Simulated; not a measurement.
# KCrF6Cs2, PBE: a self-consistent calculation at fixed positions

Program: an electronic-structure code (development build), plane waves with its own PAW datasets. The cell is strained, with displaced atoms. It was generated, and needn't be a real material.

## Input

Lengths are in Å, energies in eV and positions fractional. Keys for the starting density, mixing and convergence are left out.

```yaml
crystal:
  lattice:
    - [0.033272, 4.541817, 4.213095]
    - [4.68797, -0.106508, 4.352875]
    - [4.741612, 4.73524, -0.16015]
  atoms:
    - { symbol: K, position: [0.498623, 0.497421, 0.504074] }
    - { symbol: Cr, position: [0.990769, 0.01309, 0.999239] }
    - { symbol: F, position: [0.797471, 0.214798, 0.212679] }
    - { symbol: F, position: [0.220422, 0.789156, 0.2068] }
    - { symbol: F, position: [0.225003, 0.779394, 0.785507] }
    - { symbol: F, position: [0.800643, 0.224826, 0.770321] }
    - { symbol: F, position: [0.211582, 0.211537, 0.777336] }
    - { symbol: F, position: [0.78592, 0.771553, 0.229954] }
    - { symbol: Cs, position: [0.261395, 0.238572, 0.25776] }
    - { symbol: Cs, position: [0.757638, 0.731661, 0.755173] }
kpoints:
  mp_grid: { grid: [4, 4, 4], shift: [0.5, 0.0, 0.5] }
magnetization:
  spin_polarized: false
scf:
  occupations: { method: fermi_dirac }
  lower_state_search: "off"
hamiltonian:
  pseudopotentials: { kind: paw }
  xc: pbe
basis:
  ecutwfc: 420
```

## Result

- Free energy: -21116.6044 eV per cell, -2111.6604 eV per atom (its zero depends on the PAW datasets)
- Energy extrapolated to zero smearing: -21116.3991 eV per cell
- Valence electrons: 83
- k-points at the start of the run: 32
- Spin: not polarised

Electrons near each atom are the smooth valence density's integral over a sphere (radii in Å: K 1.40, Cr 1.40, F 0.96, Cs 1.40). The spheres may overlap, only waves up to 11 Å⁻¹ are summed, and the values aren't ionic charges.

| Atom | Electrons |
|---|---|
| K 1 | 7.88 |
| Cr 2 | 13.90 |
| F 3 | 6.69 |
| F 4 | 6.67 |
| F 5 | 6.67 |
| F 6 | 6.69 |
| F 7 | 6.73 |
| F 8 | 6.70 |
| Cs 9 | 6.69 |
| Cs 10 | 6.69 |

Long-wave Fourier components of the smooth valence density, as its integral over the cell times exp(-iG·r), in electrons:

| h k l | d, Å | Re | Im |
|---|---|---|---|
| 0 0 1 | 5.441 | 12.2 | 0.39 |
| 0 1 0 | 5.362 | 12.2 | -0.96 |
| 1 1 1 | 5.185 | 14.6 | -0.30 |
| 1 0 0 | 5.140 | 13.7 | 0.19 |
| 0 1 1 | 4.697 | 21.2 | -1.05 |
| 1 0 1 | 4.683 | 21.3 | 0.59 |
| 1 1 0 | 4.356 | 21.1 | -3.22 |
| 1 1 2 | 3.347 | 13.1 | -0.39 |
| 0 1 -1 | 3.300 | 12.4 | 0.89 |
| 1 -1 0 | 3.287 | 12.7 | 0.87 |
| 1 0 -1 | 3.200 | 12.2 | -0.55 |
| 1 2 1 | 3.188 | 12.3 | -1.87 |
| 2 1 1 | 3.089 | 12.5 | -0.76 |
| 1 0 2 | 2.876 | 0.84 | 0.13 |

This state isn't known to be the ground state.
